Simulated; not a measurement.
# Pr2O3, revPBE with spin-orbit coupling: a self-consistent calculation at fixed positions

Program: an electronic-structure code (development build), plane waves with its own PAW datasets. The cell is a known structure type with other elements put in, at an estimated volume. It was generated, and needn't be a real material.

## Input

Lengths are in Å, energies in eV and positions fractional. Keys for the starting density, mixing and convergence are left out.

```yaml
crystal:
  lattice:
    - [3.867946, 0.0, 0.0]
    - [-1.933973, 3.349742, 0.0]
    - [0.0, 0.0, 6.053739]
  atoms:
    - { symbol: Pr, position: [0.3333, 0.6667, 0.25], spin: 2, spin_axis: [-0.0476, -0.97124, 0.23331] }
    - { symbol: Pr, position: [0.6667, 0.3333, 0.75], spin: 2, spin_axis: [-0.91613, 0.16305, -0.36623] }
    - { symbol: O, position: [0.25, 0.25, 0.0] }
    - { symbol: O, position: [0.75, 0.0, 0.0] }
    - { symbol: O, position: [0.0, 0.75, 0.0] }
kpoints:
  mp_grid: { grid: [5, 5, 3], shift: [0.0, 0.0, 0.0] }
magnetization:
  noncollinear: true
  spin_orbit: true
scf:
  occupations: { method: fermi_dirac }
hamiltonian:
  pseudopotentials: { kind: paw_fr }
  xc: revpbe
basis:
  ecutwfc: 420
```

## Result

- Free energy: -15597.2442 eV per cell, -3119.4488 eV per atom (its zero depends on the PAW datasets)
- Energy extrapolated to zero smearing: -15597.0720 eV per cell
- Valence electrons: 44
- k-points at the start of the run: 75
- Spin: spinor wavefunctions
- Total spin moment of the cell: about (-0.1, -4.5, 0.4) μB

Electrons near each atom are the smooth valence density's integral over a sphere (radii in Å: Pr 1.40, O 0.95). The spheres may overlap, only waves up to 11 Å⁻¹ are summed, and the values aren't ionic charges. The spin moments are the program's own, under a smooth weight round each atom that overlaps its neighbours', so an atom can show some of a neighbour's spin and they needn't add up to the total.

| Atom | Electrons | Spin moment (x, y, z), μB |
|---|---|---|
| Pr 1 | 10.87 | -0.04, -1.74, 0.14 |
| Pr 2 | 10.87 | -0.03, -1.74, 0.14 |
| O 3 | 5.80 | 0.00, 0.12, -0.01 |
| O 4 | 5.80 | 0.00, 0.12, -0.01 |
| O 5 | 5.80 | 0.00, 0.12, -0.01 |

Long-wave Fourier components of the smooth valence density, as the integral over the cell of the density times exp(-iG·r), in electrons:

| h k l | d, Å | Re | Im |
|---|---|---|---|
| 0 0 1 | 6.054 | 16.8 | 0.00 |
| 0 1 0 | 3.350 | -2.01 | 0.00 |
| 1 0 0 | 3.350 | -2.01 | 0.00 |
| 1 -1 0 | 3.350 | -2.01 | 0.00 |
| 0 0 2 | 3.027 | 2.02 | 0.00 |
| 0 1 1 | 2.931 | 13.7 | 0.00 |
| 0 1 -1 | 2.931 | -5.34 | 0.00 |
| 1 0 1 | 2.931 | -5.34 | 0.00 |
| 1 0 -1 | 2.931 | 13.7 | 0.00 |
| 1 -1 1 | 2.931 | 13.7 | 0.00 |
| 1 -1 -1 | 2.931 | -5.34 | 0.00 |
| 0 1 2 | 2.246 | 6.65 | 0.00 |
| 0 1 -2 | 2.246 | 6.72 | 0.00 |
| 1 0 2 | 2.246 | 6.71 | 0.00 |

This state isn't known to be the ground state. An open f shell has many self-consistent states, and a run often ends in a higher one.
